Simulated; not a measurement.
# Ir4As4Se4, revPBE: a self-consistent calculation at fixed positions

Program: an electronic-structure code (development build), plane waves with its own PAW datasets. The cell is a known structure type with other elements put in, at an estimated volume. It was generated, and needn't be a real material.

## Input

Lengths are in Å, energies in eV and positions fractional. Keys for the starting density, mixing and convergence are left out.

```yaml
crystal:
  lattice:
    - [5.910252, 0.0, 0.0]
    - [0.0, 5.910252, 0.0]
    - [0.0, 0.0, 5.910252]
  atoms:
    - { symbol: Ir, position: [0.0001, 0.0001, 0.0001] }
    - { symbol: Ir, position: [0.4999, 0.9999, 0.5001] }
    - { symbol: Ir, position: [0.5001, 0.4999, 0.9999] }
    - { symbol: Ir, position: [0.9999, 0.5001, 0.4999] }
    - { symbol: As, position: [0.6208, 0.6208, 0.6208] }
    - { symbol: As, position: [0.8792, 0.3792, 0.1208] }
    - { symbol: As, position: [0.1208, 0.8792, 0.3792] }
    - { symbol: As, position: [0.3792, 0.1208, 0.8792] }
    - { symbol: Se, position: [0.3789, 0.3789, 0.3789] }
    - { symbol: Se, position: [0.1211, 0.6211, 0.8789] }
    - { symbol: Se, position: [0.8789, 0.1211, 0.6211] }
    - { symbol: Se, position: [0.6211, 0.8789, 0.1211] }
kpoints:
  mp_grid: { grid: [3, 3, 3], shift: [0.0, 0.0, 0.0] }
magnetization:
  spin_polarized: false
scf:
  occupations: { method: fermi_dirac }
  lower_state_search: "off"
hamiltonian:
  pseudopotentials: { kind: paw }
  xc: revpbe
basis:
  ecutwfc: 420
```

## Result

- Free energy: -89119.4181 eV per cell, -7426.6182 eV per atom (its zero depends on the PAW datasets)
- Energy extrapolated to zero smearing: -89119.4174 eV per cell
- Valence electrons: 192
- k-points at the start of the run: 4
- Spin: not polarised

Electrons near each atom are the smooth valence density's integral over a sphere (radii in Å: Ir 1.40, As 1.40, Se 1.40). The spheres may overlap, only waves up to 11 Å⁻¹ are summed, and the values aren't ionic charges.

| Atom | Electrons |
|---|---|
| Ir 1 | 16.33 |
| Ir 2 | 16.33 |
| Ir 3 | 16.33 |
| Ir 4 | 16.33 |
| As 5 | 14.35 |
| As 6 | 14.35 |
| As 7 | 14.35 |
| As 8 | 14.35 |
| Se 9 | 15.36 |
| Se 10 | 15.36 |
| Se 11 | 15.36 |
| Se 12 | 15.36 |

Long-wave Fourier components of the smooth valence density, as the integral over the cell of the density times exp(-iG·r), in electrons:

| h k l | d, Å | Re | Im |
|---|---|---|---|
| 0 1 1 | 4.179 | 0.00 | 1.70 |
| 0 1 -1 | 4.179 | 0.00 | 1.70 |
| 1 0 1 | 4.179 | 0.00 | 1.70 |
| 1 0 -1 | 4.179 | 0.00 | -1.70 |
| 1 1 0 | 4.179 | 0.00 | 1.70 |
| 1 -1 0 | 4.179 | 0.00 | 1.70 |
| 1 1 1 | 3.412 | 10.4 | 1.25 |
| 1 1 -1 | 3.412 | 10.4 | -1.25 |
| 1 -1 1 | 3.412 | 10.4 | -1.25 |
| 1 -1 -1 | 3.412 | 10.4 | 1.25 |
| 0 0 2 | 2.955 | 43.6 | 0.00 |
| 0 2 0 | 2.955 | 43.6 | 0.00 |
| 2 0 0 | 2.955 | 43.6 | 0.00 |
| 0 1 2 | 2.643 | 0.00 | -2.33 |

This state isn't known to be the ground state.
